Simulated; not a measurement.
# Ba4Cu4, LDA +U with spin-orbit coupling: a self-consistent calculation at fixed positions

Program: an electronic-structure code (development build), plane waves with its own PAW datasets. The cell is a known structure type with other elements put in, at an estimated volume. It was generated, and needn't be a real material.

## Input

Lengths are in Å, energies in eV and positions fractional. Keys for the starting density, mixing and convergence are left out.

```yaml
crystal:
  lattice:
    - [8.02561994, 0.0, 0.0]
    - [0.0, 4.75015348, 0.0]
    - [0.0, 0.0, 6.15846642]
  atoms:
    - { symbol: Ba, position: [0.18376, 0.25, 0.63762] }
    - { symbol: Ba, position: [0.31624, 0.75, 0.13762] }
    - { symbol: Ba, position: [0.68376, 0.25, 0.86238] }
    - { symbol: Ba, position: [0.81624, 0.75, 0.36238] }
    - { symbol: Cu, position: [0.03735, 0.25, 0.13383], spin: 1, spin_axis: [0.0, 0.0, 1.0] }
    - { symbol: Cu, position: [0.46265, 0.75, 0.63383], spin: 1, spin_axis: [0.0, 0.0, 1.0] }
    - { symbol: Cu, position: [0.53735, 0.25, 0.36617], spin: 1, spin_axis: [0.0, 0.0, 1.0] }
    - { symbol: Cu, position: [0.96265, 0.75, 0.86617], spin: 1, spin_axis: [0.0, 0.0, 1.0] }
kpoints:
  mp_grid: { grid: [3, 4, 3], shift: [0.5, 0.5, 0.0] }
magnetization:
  noncollinear: true
  spin_orbit: true
scf:
  occupations: { method: fermi_dirac }
hamiltonian:
  pseudopotentials: { kind: paw_fr }
  xc: lda
  hubbard:
    projectors: all-electron-ortho-atomic
    sites: [{ species: Cu, l: d, u_eff: 4.65 }]
basis:
  ecutwfc: 420
```

## Result

- Free energy: -49359.7035 eV per cell, -6169.9629 eV per atom (its zero depends on the PAW datasets)
- Energy extrapolated to zero smearing: -49359.6288 eV per cell
- Valence electrons: 116
- k-points at the start of the run: 8
- Spin: spinor wavefunctions, with every site's spin moment under 0.01 μB

Electrons near each atom are the smooth valence density's integral over a sphere (radii in Å: Ba 1.40, Cu 1.40). The spheres may overlap, only waves up to 11 Å⁻¹ are summed, and the values aren't ionic charges.

| Atom | Electrons |
|---|---|
| Ba 1 | 7.39 |
| Ba 2 | 7.39 |
| Ba 3 | 7.39 |
| Ba 4 | 7.39 |
| Cu 5 | 18.33 |
| Cu 6 | 18.33 |
| Cu 7 | 18.33 |
| Cu 8 | 18.33 |

Eigenvalues of the Hubbard occupation matrices (spin and orbital together):

- Cu 5 3d: 0.99 0.99 0.99 0.99 0.99 0.99 0.99 0.99 0.99 0.99
- Cu 6 3d: 0.99 0.99 0.99 0.99 0.99 0.99 0.99 0.99 0.99 0.99
- Cu 7 3d: 0.99 0.99 0.99 0.99 0.99 0.99 0.99 0.99 0.99 0.99
- Cu 8 3d: 0.99 0.99 0.99 0.99 0.99 0.99 0.99 0.99 0.99 0.99

Long-wave Fourier components of the smooth valence density, as the integral over the cell of the density times exp(-iG·r), in electrons:

| h k l | d, Å | Re | Im |
|---|---|---|---|
| 1 0 1 | 4.886 | 37.8 | 0.00 |
| 1 0 -1 | 4.886 | 37.8 | 0.00 |
| 2 0 0 | 4.013 | 44.2 | 0.00 |
| 0 1 1 | 3.761 | -33.1 | 0.00 |
| 0 1 -1 | 3.761 | 33.1 | 0.00 |
| 1 1 1 | 3.406 | 0.43 | 0.00 |
| 1 1 -1 | 3.406 | 0.43 | 0.00 |
| 1 -1 1 | 3.406 | -0.43 | 0.00 |
| 1 -1 -1 | 3.406 | -0.43 | 0.00 |
| 2 0 1 | 3.362 | -11.4 | 0.00 |
| 2 0 -1 | 3.362 | 11.4 | 0.00 |
| 0 0 2 | 3.079 | -8.97 | 0.00 |
| 2 1 0 | 3.065 | -37.2 | 0.00 |
| 2 -1 0 | 3.065 | 37.2 | 0.00 |

This state isn't known to be the ground state.
